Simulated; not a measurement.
# Rb2TiF6, a composed functional: a self-consistent calculation at fixed positions

Program: an electronic-structure code (development build), plane waves with its own PAW datasets. The cell is a known structure type with other elements put in, at an estimated volume. It was generated, and needn't be a real material.

## Input

Lengths are in Å, energies in eV and positions fractional. Keys for the starting density, mixing and convergence are left out.

```yaml
crystal:
  lattice:
    - [2.975997, 5.154575, 0.0]
    - [-2.975997, 5.154575, 0.0]
    - [0.0, 0.0, 4.839614]
  atoms:
    - { symbol: Rb, position: [0.33333, 0.33334, 0.69254] }
    - { symbol: Rb, position: [0.66667, 0.66666, 0.30746] }
    - { symbol: Ti, position: [0.0, 0.0, 0.0] }
    - { symbol: F, position: [0.15549, 0.1555, 0.22237] }
    - { symbol: F, position: [0.68901, 0.15549, 0.22237] }
    - { symbol: F, position: [0.1555, 0.68901, 0.22237] }
    - { symbol: F, position: [0.31099, 0.8445, 0.77763] }
    - { symbol: F, position: [0.8445, 0.84451, 0.77763] }
    - { symbol: F, position: [0.84451, 0.31099, 0.77763] }
kpoints:
  mp_grid: { grid: [2, 2, 2], shift: [0, 0, 0] }
magnetization:
  spin_polarized: false
scf:
  occupations: { method: fermi_dirac }
hamiltonian:
  pseudopotentials: { kind: paw }
  xc:
    exchange: pbe
    correlation: pbe
    exx: { coeff: 0.335, omega: 0.206 }
basis:
  ecutwfc: 420
```

## Result

The hybrid ran on the mesh above. Its free energy and density were then corrected to a 4×4×4 mesh, by adding the change that a PBE run showed between the two meshes.

- Free energy: -13901.8814 eV per cell, -1544.6535 eV per atom (its zero depends on the PAW datasets)
- Valence electrons: 72
- k-points at the start of the run: 4
- Spin: not polarised

Electrons near each atom are the smooth valence density's integral over a sphere (radii in Å: Rb 1.40, Ti 1.40, F 0.96). The spheres may overlap, only waves up to 11 Å⁻¹ are summed, and the values aren't ionic charges.

| Atom | Electrons |
|---|---|
| Rb 1 | 7.45 |
| Rb 2 | 7.45 |
| Ti 3 | 11.66 |
| F 4 | 6.75 |
| F 5 | 6.75 |
| F 6 | 6.75 |
| F 7 | 6.75 |
| F 8 | 6.75 |
| F 9 | 6.75 |

Long-wave Fourier components of the smooth valence density, as its integral over the cell times exp(-iG·r), in electrons:

| h k l | d, Å | Re | Im |
|---|---|---|---|
| 0 1 0 | 5.155 | 12.6 | 0.00 |
| 1 0 0 | 5.155 | 12.6 | 0.00 |
| 1 1 0 | 5.155 | 12.6 | 0.00 |
| 0 0 1 | 4.840 | 11.4 | 0.00 |
| 0 1 1 | 3.528 | 10.6 | 0.00 |
| 0 1 -1 | 3.528 | 11.5 | 0.00 |
| 1 0 1 | 3.528 | 10.6 | 0.00 |
| 1 0 -1 | 3.528 | 11.5 | 0.00 |
| 1 1 1 | 3.528 | 11.5 | 0.00 |
| 1 1 -1 | 3.528 | 10.6 | 0.00 |
| 1 2 0 | 2.976 | 4.63 | 0.00 |
| 1 -1 0 | 2.976 | 4.63 | 0.00 |
| 2 1 0 | 2.976 | 4.63 | 0.00 |
| 0 2 0 | 2.577 | -12.0 | 0.00 |

This state isn't known to be the ground state.
